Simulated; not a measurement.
# LiVF6, r2SCAN +U with spin-orbit coupling: a self-consistent calculation at fixed positions

Program: an electronic-structure code (development build), plane waves with its own PAW datasets. The cell is a known structure type with other elements put in, at an estimated volume. It was generated, and needn't be a real material.

## Input

Lengths are in Å, energies in eV and positions fractional. Keys for the starting density, mixing and convergence are left out.

```yaml
crystal:
  lattice:
    - [2.538247, 4.39637, 0.0]
    - [-2.538247, 4.39637, 0.0]
    - [0.0, -2.930913, 4.570299]
  atoms:
    - { symbol: Li, position: [0.5, 0.5, 0.5] }
    - { symbol: V, position: [0.0, 0.0, 0.0], spin: 2, spin_axis: [0.0, -0.53983, 0.84178] }
    - { symbol: F, position: [0.2352, 0.8902, 0.7615] }
    - { symbol: F, position: [0.6361, 0.2352, 0.7615] }
    - { symbol: F, position: [0.8902, 0.6361, 0.7615] }
    - { symbol: F, position: [0.7648, 0.1098, 0.2385] }
    - { symbol: F, position: [0.3639, 0.7648, 0.2385] }
    - { symbol: F, position: [0.1098, 0.3639, 0.2385] }
kpoints:
  mp_grid: { grid: [4, 4, 4], shift: [0.0, 0.0, 0.0] }
magnetization:
  noncollinear: true
  spin_orbit: true
scf:
  occupations: { method: fermi_dirac }
hamiltonian:
  pseudopotentials: { kind: paw_fr }
  xc: r2scan
  hubbard:
    projectors: all-electron-ortho-atomic
    sites: [{ species: V, l: d, u_eff: 4.88 }]
basis:
  ecutwfc: 500
```

## Result

- Free energy: -7981.0244 eV per cell, -997.6281 eV per atom (its zero depends on the PAW datasets)
- Energy extrapolated to zero smearing: -7981.0244 eV per cell
- Valence electrons: 58
- k-points at the start of the run: 36
- Spin: spinor wavefunctions, with every site's spin moment under 0.01 μB

Electrons near each atom are the smooth valence density's integral over a sphere (radii in Å: Li 1.40, V 1.40, F 0.96). The spheres may overlap, only waves up to 11 Å⁻¹ are summed, and the values aren't ionic charges.

| Atom | Electrons |
|---|---|
| Li 1 | 3.13 |
| V 2 | 13.21 |
| F 3 | 6.69 |
| F 4 | 6.69 |
| F 5 | 6.69 |
| F 6 | 6.69 |
| F 7 | 6.69 |
| F 8 | 6.69 |

Eigenvalues of the Hubbard occupation matrices (spin and orbital together):

- V 2 3d: 0.21 0.21 0.21 0.21 0.22 0.22 0.35 0.35 0.35 0.35

Long-wave Fourier components of the smooth valence density, as its integral over the cell times exp(-iG·r), in electrons:

| h k l | d, Å | Re | Im |
|---|---|---|---|
| 0 0 1 | 4.570 | 10.4 | 0.00 |
| 0 1 0 | 4.186 | 9.98 | 0.00 |
| 1 0 0 | 4.186 | 9.98 | 0.00 |
| 1 1 -1 | 4.186 | 9.98 | 0.00 |
| 0 1 -1 | 3.701 | 15.8 | 0.00 |
| 1 0 -1 | 3.701 | 15.8 | 0.00 |
| 1 1 0 | 3.701 | 15.8 | 0.00 |
| 0 1 1 | 2.703 | 5.10 | 0.00 |
| 1 0 1 | 2.703 | 5.10 | 0.00 |
| 1 1 -2 | 2.703 | 5.10 | 0.00 |
| 1 -1 0 | 2.538 | -5.11 | 0.00 |
| 1 2 -1 | 2.538 | -5.11 | 0.00 |
| 2 1 -1 | 2.538 | -5.11 | 0.00 |
| 0 1 -2 | 2.327 | 3.43 | 0.00 |

This state isn't known to be the ground state.
